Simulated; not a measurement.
# Rb2F6Sn, PBE: a self-consistent calculation at fixed positions

Program: an electronic-structure code (development build), plane waves with its own PAW datasets. The cell is a known structure type with other elements put in, then strained and with its atoms displaced. It was generated, and needn't be a real material.

## Input

Lengths are in Å, energies in eV and positions fractional. Keys for the starting density, mixing and convergence are left out.

```yaml
crystal:
  lattice:
    - [6.022403, -0.066457, -0.045051]
    - [-3.068755, 5.318906, 0.008945]
    - [-0.037078, -0.012906, 4.920975]
  atoms:
    - { symbol: Rb, position: [0.3286, 0.666471, 0.702993] }
    - { symbol: Rb, position: [0.65295, 0.302241, 0.342559] }
    - { symbol: F, position: [0.172345, 0.883151, 0.246379] }
    - { symbol: F, position: [0.14064, 0.284172, 0.197126] }
    - { symbol: F, position: [0.702401, 0.828075, 0.212482] }
    - { symbol: F, position: [0.858628, 0.157641, 0.785628] }
    - { symbol: F, position: [0.274603, 0.118831, 0.76277] }
    - { symbol: F, position: [0.849583, 0.713904, 0.76394] }
    - { symbol: Sn, position: [0.990381, 0.990595, 0.01305] }
kpoints:
  mp_grid: { grid: [4, 4, 4], shift: [0.5, 0.5, 0.5] }
magnetization:
  spin_polarized: false
scf:
  occupations: { method: fermi_dirac }
  lower_state_search: "off"
hamiltonian:
  pseudopotentials: { kind: paw }
  xc: pbe
basis:
  ecutwfc: 420
```

## Result

- Free energy: -17415.4513 eV per cell, -1935.0501 eV per atom (its zero depends on the PAW datasets)
- Energy extrapolated to zero smearing: -17415.4513 eV per cell
- Valence electrons: 74
- k-points at the start of the run: 32
- Spin: not polarised

Electrons near each atom are the smooth valence density's integral over a sphere (radii in Å: Rb 1.40, F 0.96, Sn 1.40). The spheres may overlap, only waves up to 11 Å⁻¹ are summed, and the values aren't ionic charges.

| Atom | Electrons |
|---|---|
| Rb 1 | 7.45 |
| Rb 2 | 7.45 |
| F 3 | 6.77 |
| F 4 | 6.83 |
| F 5 | 6.82 |
| F 6 | 6.77 |
| F 7 | 6.76 |
| F 8 | 6.77 |
| Sn 9 | 13.99 |

Long-wave Fourier components of the smooth valence density, as its integral over the cell times exp(-iG·r), in electrons:

| h k l | d, Å | Re | Im |
|---|---|---|---|
| 0 1 0 | 5.285 | 19.1 | 0.30 |
| 1 -1 0 | 5.282 | 16.8 | -0.42 |
| 1 0 0 | 5.183 | 16.3 | -0.43 |
| 0 0 1 | 4.920 | 11.6 | 0.31 |
| 1 -1 -1 | 3.619 | 14.9 | 5.32 |
| 0 1 -1 | 3.611 | 13.5 | 1.93 |
| 1 0 -1 | 3.597 | 13.0 | -0.72 |
| 0 1 1 | 3.591 | 10.5 | -1.16 |
| 1 -1 1 | 3.582 | 12.9 | 2.45 |
| 1 0 1 | 3.541 | 13.3 | 1.21 |
| 1 -2 0 | 3.070 | 7.38 | -6.34 |
| 1 1 0 | 3.012 | 7.15 | -2.97 |
| 2 -1 0 | 3.010 | 7.02 | 2.18 |
| 0 2 0 | 2.642 | -10.5 | -0.59 |

This state isn't known to be the ground state.
